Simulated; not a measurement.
# Re2O2Te2, r2SCAN with spin-orbit coupling: a self-consistent calculation at fixed positions

Program: an electronic-structure code (development build), plane waves with its own PAW datasets. The cell is a known structure type with other elements put in, at an estimated volume. It was generated, and needn't be a real material.

## Input

Lengths are in Å, energies in eV and positions fractional. Keys for the starting density, mixing and convergence are left out.

```yaml
crystal:
  lattice:
    - [3.953353, 0.0, 0.0]
    - [0.0, 3.307595, 0.0]
    - [0.0, 0.0, 8.555536]
  atoms:
    - { symbol: Re, position: [0.25, 0.25, 0.102], spin: 2, spin_axis: [0.0, 0.0, 1.0] }
    - { symbol: Re, position: [0.75, 0.75, 0.898], spin: -2, spin_axis: [0.0, 0.0, 1.0] }
    - { symbol: O, position: [0.25, 0.75, 0.965] }
    - { symbol: O, position: [0.75, 0.25, 0.035] }
    - { symbol: Te, position: [0.25, 0.75, 0.32] }
    - { symbol: Te, position: [0.75, 0.25, 0.68] }
kpoints:
  mp_grid: { grid: [5, 5, 2], shift: [0.0, 0.0, 0.0] }
magnetization:
  noncollinear: true
  spin_orbit: true
scf:
  occupations: { method: fermi_dirac, width: 0.1194 }
hamiltonian:
  pseudopotentials: { kind: paw_fr }
  xc: r2scan
basis:
  ecutwfc: 500
```

## Result

- Free energy: -36811.4733 eV per cell, -6135.2455 eV per atom (its zero depends on the PAW datasets)
- Energy extrapolated to zero smearing: -36811.3788 eV per cell
- Valence electrons: 74
- k-points at the start of the run: 18
- Spin: spinor wavefunctions
- Total spin moment of the cell: about (0.0, 0.0, 0.0) μB

Electrons near each atom are the smooth valence density's integral over a sphere (radii in Å: Re 1.40, O 0.95, Te 1.40). The spheres may overlap, only waves up to 11 Å⁻¹ are summed, and the values aren't ionic charges. The spin moments are the program's own, under a smooth weight round each atom that overlaps its neighbours', so an atom can show some of a neighbour's spin and they needn't add up to the total.

| Atom | Electrons | Spin moment (x, y, z), μB |
|---|---|---|
| Re 1 | 14.18 | 0.00, 0.00, 0.91 |
| Re 2 | 14.18 | 0.00, 0.00, -0.91 |
| O 3 | 5.91 | 0.00, 0.00, 0.04 |
| O 4 | 5.91 | 0.00, 0.00, -0.04 |
| Te 5 | 14.37 | 0.00, 0.00, 0.04 |
| Te 6 | 14.37 | 0.00, 0.00, -0.04 |

Long-wave Fourier components of the smooth valence density, as its integral over the cell times exp(-iG·r), in electrons:

| h k l | d, Å | Re | Im |
|---|---|---|---|
| 0 0 1 | 8.556 | 20.7 | 0.00 |
| 0 0 2 | 4.278 | -0.08 | 0.00 |
| 1 0 1 | 3.589 | -29.1 | 0.00 |
| 1 0 -1 | 3.589 | 29.1 | 0.00 |
| 0 1 1 | 3.085 | 5.28 | 0.00 |
| 0 1 -1 | 3.085 | -5.28 | 0.00 |
| 1 0 2 | 2.903 | 2.39 | 0.00 |
| 1 0 -2 | 2.903 | -2.39 | 0.00 |
| 0 0 3 | 2.852 | 18.3 | 0.00 |
| 0 1 2 | 2.617 | -29.5 | 0.00 |
| 0 1 -2 | 2.617 | 29.5 | 0.00 |
| 1 1 0 | 2.537 | 10.4 | 0.00 |
| 1 -1 0 | 2.537 | -10.4 | 0.00 |
| 1 1 1 | 2.432 | -9.38 | 0.00 |

This state isn't known to be the ground state.
